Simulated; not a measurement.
# NH3, r2SCAN: a self-consistent calculation at fixed positions

Program: an electronic-structure code (development build), plane waves with its own PAW datasets. The system is an isolated atom, molecule or cluster in a periodic box.

## Input

Lengths are in Å, energies in eV and positions fractional. Keys for the starting density, mixing and convergence are left out.

```yaml
crystal:
  lattice:
    - [8.724455, 0.0, 0.0]
    - [0.0, 8.684116, 0.0]
    - [0.0, 0.0, 8.138379]
  atoms:
    - { symbol: "N", position: [0.543501284, 0.504879236, 0.451354003] }
    - { symbol: H, position: [0.421033737, 0.496186781, 0.462551889] }
    - { symbol: H, position: [0.578966263, 0.422989511, 0.466031163] }
    - { symbol: H, position: [0.572538434, 0.577010489, 0.548645997] }
kpoints:
  mp_grid: { grid: [1, 1, 1], shift: [0.0, 0.0, 0.0] }
magnetization:
  spin_polarized: false
scf:
  occupations: { method: fermi_dirac, width: 0.0257 }
  lower_state_search: "off"
hamiltonian:
  pseudopotentials: { kind: paw }
  xc: r2scan
basis:
  ecutwfc: 500
```

## Result

- Free energy: -431.6310 eV per cell, -107.9078 eV per atom (its zero depends on the PAW datasets)
- Energy extrapolated to zero smearing: -431.6310 eV per cell
- Valence electrons: 8
- k-points at the start of the run: 1
- Spin: not polarised

Electrons near each atom are the smooth valence density's integral over a sphere (radii in Å: N 1.02, H 0.66). The spheres may overlap, only waves up to 11 Å⁻¹ are summed, and the values aren't ionic charges.

| Atom | Electrons |
|---|---|
| N 1 | 5.63 |
| H 2 | 0.87 |
| H 3 | 1.54 |
| H 4 | 0.92 |

Long-wave Fourier components of the smooth valence density, as its integral over the cell times exp(-iG·r), in electrons:

| h k l | d, Å | Re | Im |
|---|---|---|---|
| 1 0 0 | 8.725 | -7.15 | 1.77 |
| 0 1 0 | 8.684 | -7.42 | 0.18 |
| 0 0 1 | 8.138 | -7.15 | -1.74 |
| 1 1 0 | 6.155 | 6.58 | -1.77 |
| 1 -1 0 | 6.155 | 6.71 | -1.45 |
| 1 0 1 | 5.951 | 6.75 | -0.01 |
| 1 0 -1 | 5.951 | 6.05 | -3.14 |
| 0 1 1 | 5.938 | 6.58 | 1.50 |
| 0 1 -1 | 5.938 | 6.71 | -1.78 |
| 1 1 1 | 4.909 | -6.18 | 0.04 |
| 1 1 -1 | 4.909 | -5.63 | 3.08 |
| 1 -1 1 | 4.909 | -6.38 | -0.14 |
| 1 -1 -1 | 4.909 | -5.63 | 2.75 |
| 2 0 0 | 4.362 | 5.05 | -2.88 |

This state isn't known to be the ground state.
